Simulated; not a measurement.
# P2I4, PBE0: a self-consistent calculation at fixed positions

Program: an electronic-structure code (development build), plane waves with its own PAW datasets. The cell is strained, with displaced atoms. It was generated, and needn't be a real material.

## Input

Lengths are in Å, energies in eV and positions fractional. Keys for the starting density, mixing and convergence are left out.

```yaml
crystal:
  lattice:
    - [4.579346, 0.037993, -0.036457]
    - [1.093203, 7.119997, -0.017123]
    - [2.047969, 0.924379, 7.038197]
  atoms:
    - { symbol: P, position: [0.604127, 0.142597, 0.962898] }
    - { symbol: P, position: [0.391502, 0.871444, 0.037208] }
    - { symbol: I, position: [0.446562, 0.232494, 0.657195] }
    - { symbol: I, position: [0.577453, 0.769459, 0.346865] }
    - { symbol: I, position: [0.190673, 0.309709, 0.198387] }
    - { symbol: I, position: [0.833098, 0.684733, 0.808674] }
kpoints:
  mp_grid: { grid: [3, 2, 2], shift: [0, 0, 0] }
magnetization:
  spin_polarized: false
scf:
  occupations: { method: fermi_dirac, width: 0.0133 }
hamiltonian:
  pseudopotentials: { kind: paw }
  xc: pbe0
basis:
  ecutwfc: 420
```

## Result

The hybrid ran on the mesh above. Its free energy and density were then corrected to a 4×3×3 mesh, by adding the change that a PBE run showed between the two meshes.

- Free energy: -31579.4191 eV per cell, -5263.2365 eV per atom (its zero depends on the PAW datasets)
- Valence electrons: 78
- k-points at the start of the run: 8
- Spin: not polarised

Electrons near each atom are the smooth valence density's integral over a sphere (radii in Å: P 1.39, I 1.40). The spheres may overlap, only waves up to 11 Å⁻¹ are summed, and the values aren't ionic charges.

| Atom | Electrons |
|---|---|
| P 1 | 4.41 |
| P 2 | 4.27 |
| I 3 | 15.06 |
| I 4 | 15.03 |
| I 5 | 15.07 |
| I 6 | 15.03 |

Long-wave Fourier components of the smooth valence density, as its integral over the cell times exp(-iG·r), in electrons:

| h k l | d, Å | Re | Im |
|---|---|---|---|
| 0 0 1 | 7.055 | 1.14 | -0.01 |
| 0 1 0 | 7.054 | -2.75 | -0.43 |
| 0 1 1 | 5.337 | -1.24 | -0.54 |
| 0 1 -1 | 4.700 | -1.21 | 0.47 |
| 1 0 0 | 4.376 | -17.0 | 0.93 |
| 1 0 1 | 4.224 | -1.33 | -0.21 |
| 1 1 1 | 3.979 | -21.7 | 1.84 |
| 1 1 0 | 3.940 | -36.8 | 2.41 |
| 1 -1 0 | 3.531 | 17.5 | -2.13 |
| 0 0 2 | 3.528 | -22.1 | 0.98 |
| 0 2 0 | 3.527 | -38.9 | -0.27 |
| 1 0 -1 | 3.360 | 23.6 | -1.42 |
| 1 -1 1 | 3.350 | 30.3 | -3.68 |
| 0 1 2 | 3.328 | -23.9 | 0.69 |

This state isn't known to be the ground state.
